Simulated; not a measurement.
# MoLaO6Ba2, PBE: a self-consistent calculation at fixed positions

Program: an electronic-structure code (development build), plane waves with its own PAW datasets. The cell is a known structure type with other elements put in, at an estimated volume. It was generated, and needn't be a real material.

## Input

Lengths are in Å, energies in eV and positions fractional. Keys for the starting density, mixing and convergence are left out.

```yaml
crystal:
  lattice:
    - [0.0, 4.233021, 4.233021]
    - [4.233021, 0.0, 4.233021]
    - [4.233021, 4.233021, 0.0]
  atoms:
    - { symbol: Mo, position: [0.0, 0.0, 0.0] }
    - { symbol: La, position: [0.5, 0.5, 0.5] }
    - { symbol: O, position: [0.75, 0.25, 0.25] }
    - { symbol: O, position: [0.25, 0.75, 0.25] }
    - { symbol: O, position: [0.25, 0.75, 0.75] }
    - { symbol: O, position: [0.75, 0.25, 0.75] }
    - { symbol: O, position: [0.25, 0.25, 0.75] }
    - { symbol: O, position: [0.75, 0.75, 0.25] }
    - { symbol: Ba, position: [0.25, 0.25, 0.25] }
    - { symbol: Ba, position: [0.75, 0.75, 0.75] }
kpoints:
  mp_grid: { grid: [4, 4, 4], shift: [0.0, 0.0, 0.0] }
magnetization:
  spin_polarized: false
scf:
  occupations: { method: fermi_dirac }
  lower_state_search: "off"
hamiltonian:
  pseudopotentials: { kind: paw }
  xc: pbe
basis:
  ecutwfc: 420
```

## Result

- Free energy: -26518.1870 eV per cell, -2651.8187 eV per atom (its zero depends on the PAW datasets)
- Energy extrapolated to zero smearing: -26518.1114 eV per cell
- Valence electrons: 81
- k-points at the start of the run: 8
- Spin: not polarised

Electrons near each atom are the smooth valence density's integral over a sphere (radii in Å: Mo 1.40, La 1.40, O 0.95, Ba 1.40). The spheres may overlap, only waves up to 11 Å⁻¹ are summed, and the values aren't ionic charges.

| Atom | Electrons |
|---|---|
| Mo 1 | 12.57 |
| La 2 | 9.18 |
| O 3 | 5.69 |
| O 4 | 5.69 |
| O 5 | 5.69 |
| O 6 | 5.69 |
| O 7 | 5.69 |
| O 8 | 5.69 |
| Ba 9 | 7.36 |
| Ba 10 | 7.36 |

Long-wave Fourier components of the smooth valence density, as the integral over the cell of the density times exp(-iG·r), in electrons:

| h k l | d, Å | Re | Im |
|---|---|---|---|
| 0 0 1 | 4.888 | 3.32 | 0.00 |
| 0 1 0 | 4.888 | 3.32 | 0.00 |
| 1 0 0 | 4.888 | 3.32 | 0.00 |
| 1 1 1 | 4.888 | 3.32 | 0.00 |
| 0 1 1 | 4.233 | 15.9 | 0.00 |
| 1 0 1 | 4.233 | 15.9 | 0.00 |
| 1 1 0 | 4.233 | 15.9 | 0.00 |
| 0 1 -1 | 2.993 | 9.45 | 0.00 |
| 1 0 -1 | 2.993 | 9.45 | 0.00 |
| 1 1 2 | 2.993 | 9.45 | 0.00 |
| 1 2 1 | 2.993 | 9.45 | 0.00 |
| 1 -1 0 | 2.993 | 9.45 | 0.00 |
| 2 1 1 | 2.993 | 9.45 | 0.00 |
| 1 1 -1 | 2.553 | 3.20 | 0.00 |

This state isn't known to be the ground state.
